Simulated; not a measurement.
# Nb4Se8B, r2SCAN +U: a self-consistent calculation at fixed positions

Program: an electronic-structure code (development build), plane waves with its own PAW datasets. The cell is a known structure type with other elements put in, at an estimated volume. It was generated, and needn't be a real material.

## Input

Lengths are in Å, energies in eV and positions fractional. Keys for the starting density, mixing and convergence are left out.

```yaml
crystal:
  lattice:
    - [0.0, 5.224162, 5.224162]
    - [5.224162, 0.0, 5.224162]
    - [5.224162, 5.224162, 0.0]
  atoms:
    - { symbol: Nb, position: [0.3969, 0.3969, 0.3969] }
    - { symbol: Nb, position: [0.8093, 0.3969, 0.3969] }
    - { symbol: Nb, position: [0.3969, 0.3969, 0.8093] }
    - { symbol: Nb, position: [0.3969, 0.8093, 0.3969] }
    - { symbol: Se, position: [0.6357, 0.6357, 0.6357] }
    - { symbol: Se, position: [0.0929, 0.6357, 0.6357] }
    - { symbol: Se, position: [0.6357, 0.6357, 0.0929] }
    - { symbol: Se, position: [0.6357, 0.0929, 0.6357] }
    - { symbol: Se, position: [0.1344, 0.1344, 0.1344] }
    - { symbol: Se, position: [0.5968, 0.1344, 0.1344] }
    - { symbol: Se, position: [0.1344, 0.1344, 0.5968] }
    - { symbol: Se, position: [0.1344, 0.5968, 0.1344] }
    - { symbol: B, position: [0.0, 0.0, 0.0] }
kpoints:
  mp_grid: { grid: [3, 3, 3], shift: [0.0, 0.0, 0.0] }
magnetization:
  spin_polarized: false
scf:
  occupations: { method: gaussian, width: 0.2922 }
  lower_state_search: "off"
hamiltonian:
  pseudopotentials: { kind: paw }
  xc: r2scan
  hubbard: { projectors: atomic, sites: [{ species: Nb, l: d, u_eff: 2.0 }] }
basis:
  ecutwfc: 500
```

## Result

- Free energy: -62235.6054 eV per cell, -4787.3543 eV per atom (its zero depends on the PAW datasets)
- Energy extrapolated to zero smearing: -62235.4777 eV per cell
- Valence electrons: 183
- k-points at the start of the run: 4
- Spin: not polarised

Electrons near each atom are the smooth valence density's integral over a sphere (radii in Å: Nb 1.40, Se 1.40, B 1.15). The spheres may overlap, only waves up to 11 Å⁻¹ are summed, and the values aren't ionic charges.

| Atom | Electrons |
|---|---|
| Nb 1 | 11.36 |
| Nb 2 | 11.36 |
| Nb 3 | 11.36 |
| Nb 4 | 11.36 |
| Se 5 | 15.21 |
| Se 6 | 15.21 |
| Se 7 | 15.21 |
| Se 8 | 15.21 |
| Se 9 | 15.04 |
| Se 10 | 15.04 |
| Se 11 | 15.04 |
| Se 12 | 15.04 |
| B 13 | 2.08 |

Eigenvalues of the Hubbard occupation matrices (for one spin):

- Nb 1 4d: 0.56 0.58 0.58 0.60 0.60
- Nb 2 4d: 0.56 0.58 0.58 0.60 0.60
- Nb 3 4d: 0.56 0.58 0.58 0.60 0.60
- Nb 4 4d: 0.56 0.58 0.58 0.60 0.60

Long-wave Fourier components of the smooth valence density, as its integral over the cell times exp(-iG·r), in electrons:

| h k l | d, Å | Re | Im |
|---|---|---|---|
| 0 0 1 | 6.032 | -19.1 | -8.87 |
| 0 1 0 | 6.032 | -19.1 | -8.87 |
| 1 0 0 | 6.032 | -19.1 | -8.87 |
| 1 1 1 | 6.032 | -19.1 | 8.87 |
| 0 1 1 | 5.224 | -0.59 | 0.00 |
| 1 0 1 | 5.224 | -0.59 | 0.00 |
| 1 1 0 | 5.224 | -0.59 | 0.00 |
| 0 1 -1 | 3.694 | 5.48 | 0.00 |
| 1 0 -1 | 3.694 | 5.48 | 0.00 |
| 1 1 2 | 3.694 | 5.48 | 0.00 |
| 1 -1 0 | 3.694 | 5.48 | 0.00 |
| 1 2 1 | 3.694 | 5.48 | 0.00 |
| 2 1 1 | 3.694 | 5.48 | 0.00 |
| 0 1 2 | 3.150 | 7.71 | -9.90 |

This state isn't known to be the ground state.
